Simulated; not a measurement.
# Sn7C7Si, r2SCAN: a self-consistent calculation at fixed positions

Program: an electronic-structure code (development build), plane waves with its own PAW datasets. The cell is a crystal's, with a point defect. It was generated, and needn't be a real material.

## Input

Lengths are in Å, energies in eV and positions fractional. Keys for the starting density, mixing and convergence are left out.

```yaml
crystal:
  lattice:
    - [3.5992, -0.081933, 0.026581]
    - [-1.870556, 3.117945, -0.017417]
    - [-1.671075, 1.039346, 20.842977]
  atoms:
    - { symbol: Sn, position: [0.939675, 0.919945, 0.995951] }
    - { symbol: Sn, position: [0.183447, 0.777667, 0.573856] }
    - { symbol: Sn, position: [0.3153, 0.714491, 0.868263] }
    - { symbol: Sn, position: [0.454534, 0.506011, 0.28667] }
    - { symbol: Sn, position: [0.561642, 0.399264, 0.713451] }
    - { symbol: Sn, position: [0.648662, 0.217254, 0.141073] }
    - { symbol: Sn, position: [0.857347, 0.177517, 0.440673] }
    - { symbol: C, position: [0.009481, 0.928671, 0.108005] }
    - { symbol: C, position: [0.237511, 0.767347, 0.682519] }
    - { symbol: C, position: [0.314722, 0.705047, 0.959439] }
    - { symbol: C, position: [0.466271, 0.460453, 0.390679] }
    - { symbol: C, position: [0.611786, 0.448691, 0.818928] }
    - { symbol: C, position: [0.695659, 0.219364, 0.245328] }
    - { symbol: C, position: [0.878029, 0.201281, 0.53791] }
    - { symbol: Si, position: [0.845366, 0.142478, 0.623492] }
kpoints:
  mp_grid: { grid: [6, 6, 1], shift: [0.5, 0.5, 0.0] }
magnetization:
  spin_polarized: false
scf:
  occupations: { method: gaussian, width: 0.0692 }
  lower_state_search: "off"
hamiltonian:
  pseudopotentials: { kind: paw }
  xc: r2scan
basis:
  ecutwfc: 500
```

## Result

- Free energy: -44646.7656 eV per cell, -2976.4510 eV per atom (its zero depends on the PAW datasets)
- Energy extrapolated to zero smearing: -44646.7656 eV per cell
- Valence electrons: 130
- k-points at the start of the run: 18
- Spin: not polarised

Electrons near each atom are the smooth valence density's integral over a sphere (radii in Å: Sn 1.40, C 1.06, Si 1.40). The spheres may overlap, only waves up to 11 Å⁻¹ are summed, and the values aren't ionic charges.

| Atom | Electrons |
|---|---|
| Sn 1 | 12.50 |
| Sn 2 | 13.17 |
| Sn 3 | 12.68 |
| Sn 4 | 12.53 |
| Sn 5 | 12.68 |
| Sn 6 | 12.56 |
| Sn 7 | 12.48 |
| C 8 | 3.78 |
| C 9 | 3.91 |
| C 10 | 4.04 |
| C 11 | 3.67 |
| C 12 | 3.66 |
| C 13 | 3.82 |
| C 14 | 4.21 |
| Si 15 | 4.80 |

Long-wave Fourier components of the smooth valence density, as its integral over the cell times exp(-iG·r), in electrons:

| h k l | d, Å | Re | Im |
|---|---|---|---|
| 0 0 1 | 20.856 | -2.26 | 3.88 |
| 0 0 2 | 10.428 | 2.81 | -4.32 |
| 0 0 3 | 6.952 | 1.47 | 6.07 |
| 0 0 4 | 5.214 | -1.78 | 4.33 |
| 0 0 5 | 4.171 | -5.01 | -0.28 |
| 0 0 6 | 3.476 | -2.16 | 5.09 |
| 1 -1 -1 | 3.162 | -1.24 | 1.80 |
| 1 -1 0 | 3.156 | -6.75 | -0.42 |
| 1 -1 -2 | 3.097 | 14.1 | 2.41 |
| 1 -1 1 | 3.081 | 13.7 | -11.2 |
| 0 1 0 | 3.071 | -3.72 | -1.11 |
| 0 1 1 | 3.059 | -10.3 | 6.84 |
| 1 0 0 | 3.042 | -8.56 | 3.01 |
| 1 0 -1 | 3.026 | -15.3 | -1.31 |

This state isn't known to be the ground state.
